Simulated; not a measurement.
# Mo2Rb4O8, PBE: a self-consistent calculation at fixed positions

Program: an electronic-structure code (development build), plane waves with its own PAW datasets. The cell is strained, with displaced atoms. It was generated, and needn't be a real material.

## Input

Lengths are in Å, energies in eV and positions fractional. Keys for the starting density, mixing and convergence are left out.

```yaml
crystal:
  lattice:
    - [0.028705, 6.303216, 0.009895]
    - [6.368079, -3.12218, 0.044435]
    - [3.324031, 0.00439, -7.074341]
  atoms:
    - { symbol: Mo, position: [0.215224, 0.371709, 0.752145] }
    - { symbol: Mo, position: [0.81579, 0.672303, 0.223349] }
    - { symbol: Rb, position: [0.50141, 0.047427, 0.772348] }
    - { symbol: Rb, position: [0.485251, 0.972755, 0.235525] }
    - { symbol: O, position: [0.311573, 0.650743, 0.627609] }
    - { symbol: O, position: [0.603509, 0.289494, 0.391064] }
    - { symbol: O, position: [0.067512, 0.167199, 0.675472] }
    - { symbol: O, position: [0.91302, 0.852079, 0.368666] }
    - { symbol: Rb, position: [0.854492, 0.700039, 0.712511] }
    - { symbol: Rb, position: [0.077274, 0.245243, 0.282667] }
    - { symbol: O, position: [0.390298, 0.288353, 0.905937] }
    - { symbol: O, position: [0.100349, 0.724324, 0.071615] }
    - { symbol: O, position: [0.621965, 0.683334, 0.065973] }
    - { symbol: O, position: [0.897004, 0.257148, 0.936677] }
kpoints:
  mp_grid: { grid: [3, 3, 3], shift: [0.5, 0.5, 0.5] }
magnetization:
  spin_polarized: false
scf:
  occupations: { method: fermi_dirac }
  lower_state_search: "off"
hamiltonian:
  pseudopotentials: { kind: paw }
  xc: pbe
basis:
  ecutwfc: 420
```

## Result

- Free energy: -27524.6802 eV per cell, -1966.0486 eV per atom (its zero depends on the PAW datasets)
- Energy extrapolated to zero smearing: -27524.6793 eV per cell
- Valence electrons: 112
- k-points at the start of the run: 14
- Spin: not polarised

Electrons near each atom are the smooth valence density's integral over a sphere (radii in Å: Mo 1.40, Rb 1.40, O 0.95). The spheres may overlap, only waves up to 11 Å⁻¹ are summed, and the values aren't ionic charges.

| Atom | Electrons |
|---|---|
| Mo 1 | 14.75 |
| Mo 2 | 13.17 |
| Rb 3 | 7.50 |
| Rb 4 | 7.48 |
| O 5 | 5.86 |
| O 6 | 5.44 |
| O 7 | 5.82 |
| O 8 | 5.65 |
| Rb 9 | 7.51 |
| Rb 10 | 7.54 |
| O 11 | 5.74 |
| O 12 | 5.52 |
| O 13 | 5.68 |
| O 14 | 5.51 |

Long-wave Fourier components of the smooth valence density, as its integral over the cell times exp(-iG·r), in electrons:

| h k l | d, Å | Re | Im |
|---|---|---|---|
| 0 0 1 | 7.100 | 6.37 | 2.13 |
| 0 1 1 | 5.845 | 15.2 | -4.80 |
| 0 1 0 | 5.797 | -4.83 | -1.35 |
| 1 0 0 | 5.560 | 7.57 | 0.27 |
| 1 -1 0 | 5.516 | 13.5 | -0.69 |
| 1 0 1 | 4.870 | 19.5 | -0.70 |
| 1 -1 -1 | 4.856 | 13.6 | -1.43 |
| 1 0 -1 | 4.009 | -22.4 | 3.48 |
| 1 -1 1 | 3.984 | -16.6 | -0.67 |
| 0 1 2 | 3.822 | 22.1 | 8.07 |
| 0 1 -1 | 3.782 | -19.7 | 6.02 |
| 0 0 2 | 3.550 | -26.6 | -0.79 |
| 1 1 1 | 3.518 | -12.3 | -4.71 |
| 1 -2 -1 | 3.490 | -11.2 | 0.84 |

This state isn't known to be the ground state.
